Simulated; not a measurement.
# Pt6Sb4, r2SCAN: a self-consistent calculation at fixed positions

Program: an electronic-structure code (development build), plane waves with its own PAW datasets. The cell is a known structure type with other elements put in, then strained and with its atoms displaced. It was generated, and needn't be a real material.

## Input

Lengths are in Å, energies in eV and positions fractional. Keys for the starting density, mixing and convergence are left out.

```yaml
crystal:
  lattice:
    - [6.50496, -0.163993, 0.1578]
    - [-0.163993, 6.210107, 0.007796]
    - [0.1578, 0.007796, 6.522733]
  atoms:
    - { symbol: Pt, position: [2.5e-05, 0.49755, 0.499661] }
    - { symbol: Pt, position: [0.013404, 0.491495, 0.992995] }
    - { symbol: Pt, position: [0.505809, 0.997898, 0.487589] }
    - { symbol: Pt, position: [0.000299, 0.992578, 0.488764] }
    - { symbol: Pt, position: [0.506886, 0.010612, 0.999337] }
    - { symbol: Pt, position: [0.505648, 0.491656, 0.007788] }
    - { symbol: Sb, position: [0.237156, 0.246306, 0.241128] }
    - { symbol: Sb, position: [0.251312, 0.749648, 0.761655] }
    - { symbol: Sb, position: [0.756732, 0.750167, 0.250337] }
    - { symbol: Sb, position: [0.763091, 0.244586, 0.763752] }
kpoints:
  mp_grid: { grid: [3, 3, 3], shift: [0.5, 0.5, 0.5] }
magnetization:
  spin_polarized: false
scf:
  occupations: { method: fermi_dirac }
  lower_state_search: "off"
hamiltonian:
  pseudopotentials: { kind: paw }
  xc: r2scan
basis:
  ecutwfc: 500
```

## Result

- Free energy: -101216.2921 eV per cell, -10121.6292 eV per atom (its zero depends on the PAW datasets)
- Energy extrapolated to zero smearing: -101216.1521 eV per cell
- Valence electrons: 168
- k-points at the start of the run: 14
- Spin: not polarised

Electrons near each atom are the smooth valence density's integral over a sphere (radii in Å: Pt 1.40, Sb 1.40). The spheres may overlap, only waves up to 11 Å⁻¹ are summed, and the values aren't ionic charges.

| Atom | Electrons |
|---|---|
| Pt 1 | 16.83 |
| Pt 2 | 16.93 |
| Pt 3 | 16.79 |
| Pt 4 | 16.87 |
| Pt 5 | 16.88 |
| Pt 6 | 16.85 |
| Sb 7 | 13.09 |
| Sb 8 | 13.02 |
| Sb 9 | 13.02 |
| Sb 10 | 13.10 |

Long-wave Fourier components of the smooth valence density, as its integral over the cell times exp(-iG·r), in electrons:

| h k l | d, Å | Re | Im |
|---|---|---|---|
| 0 0 1 | 6.517 | 2.82 | -2.49 |
| 1 0 0 | 6.493 | 2.54 | 0.46 |
| 0 1 0 | 6.204 | 0.72 | -2.02 |
| 1 0 1 | 4.715 | -28.7 | -0.32 |
| 1 -1 0 | 4.606 | -28.6 | 2.28 |
| 0 1 1 | 4.503 | -28.2 | -5.79 |
| 1 0 -1 | 4.492 | -28.5 | -1.86 |
| 0 1 -1 | 4.484 | -28.3 | -2.04 |
| 1 1 0 | 4.374 | -27.9 | 1.66 |
| 1 -1 1 | 3.818 | -2.31 | -42.4 |
| 1 -1 -1 | 3.707 | 0.24 | 42.1 |
| 1 1 1 | 3.693 | 1.13 | 40.7 |
| 1 1 -1 | 3.573 | 1.14 | -37.3 |
| 0 0 2 | 3.259 | 32.3 | 5.54 |

This state isn't known to be the ground state.
